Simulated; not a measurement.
# Au3In3La3, r2SCAN: a self-consistent calculation at fixed positions

Program: an electronic-structure code (development build), plane waves with its own PAW datasets. The cell is strained, with displaced atoms. It was generated, and needn't be a real material.

## Input

Lengths are in Å, energies in eV and positions fractional. Keys for the starting density, mixing and convergence are left out.

```yaml
crystal:
  lattice:
    - [7.311955, -0.021423, 0.26015]
    - [-3.67453, 6.348867, 0.039689]
    - [0.145276, 0.109468, 4.284157]
  atoms:
    - { symbol: Au, position: [0.995379, 0.993674, 0.521086] }
    - { symbol: In, position: [0.238019, 0.992487, 0.020008] }
    - { symbol: In, position: [0.769955, 0.755544, 0.017425] }
    - { symbol: In, position: [0.008404, 0.231507, 0.978051] }
    - { symbol: Au, position: [0.332671, 0.666421, 0.97564] }
    - { symbol: Au, position: [0.655323, 0.312031, 0.019268] }
    - { symbol: La, position: [0.595341, 0.004692, 0.52246] }
    - { symbol: La, position: [0.427015, 0.412873, 0.521055] }
    - { symbol: La, position: [0.007649, 0.574006, 0.506012] }
kpoints:
  mp_grid: { grid: [3, 3, 4], shift: [0.5, 0.0, 0.0] }
magnetization:
  spin_polarized: false
scf:
  occupations: { method: fermi_dirac }
  lower_state_search: "off"
hamiltonian:
  pseudopotentials: { kind: paw }
  xc: r2scan
basis:
  ecutwfc: 500
```

## Result

- Free energy: -75125.7668 eV per cell, -8347.3074 eV per atom (its zero depends on the PAW datasets)
- Energy extrapolated to zero smearing: -75125.6903 eV per cell
- Valence electrons: 129
- k-points at the start of the run: 19
- Spin: not polarised

Electrons near each atom are the smooth valence density's integral over a sphere (radii in Å: Au 1.40, In 1.40, La 1.40). The spheres may overlap, only waves up to 11 Å⁻¹ are summed, and the values aren't ionic charges.

| Atom | Electrons |
|---|---|
| Au 1 | 18.20 |
| In 2 | 11.74 |
| In 3 | 11.72 |
| In 4 | 11.75 |
| Au 5 | 18.10 |
| Au 6 | 18.12 |
| La 7 | 8.35 |
| La 8 | 8.33 |
| La 9 | 8.32 |

Long-wave Fourier components of the smooth valence density, as its integral over the cell times exp(-iG·r), in electrons:

| h k l | d, Å | Re | Im |
|---|---|---|---|
| 1 -1 0 | 6.347 | 6.06 | -0.43 |
| 0 1 0 | 6.332 | 8.62 | -0.59 |
| 1 0 0 | 6.300 | 6.40 | -0.22 |
| 0 0 1 | 4.272 | 24.6 | 3.49 |
| 1 0 1 | 3.687 | -10.6 | -0.11 |
| 1 -2 0 | 3.668 | 25.9 | -8.43 |
| 2 -1 0 | 3.649 | 27.9 | 8.03 |
| 1 1 0 | 3.640 | 27.2 | -2.11 |
| 0 1 1 | 3.631 | -12.2 | -0.03 |
| 1 -1 1 | 3.601 | -19.0 | 0.12 |
| 1 -1 -1 | 3.489 | -7.41 | -1.32 |
| 0 1 -1 | 3.458 | -10.3 | -0.74 |
| 1 0 -1 | 3.402 | -16.0 | -3.27 |
| 2 -2 0 | 3.174 | 2.81 | -0.36 |

This state isn't known to be the ground state.
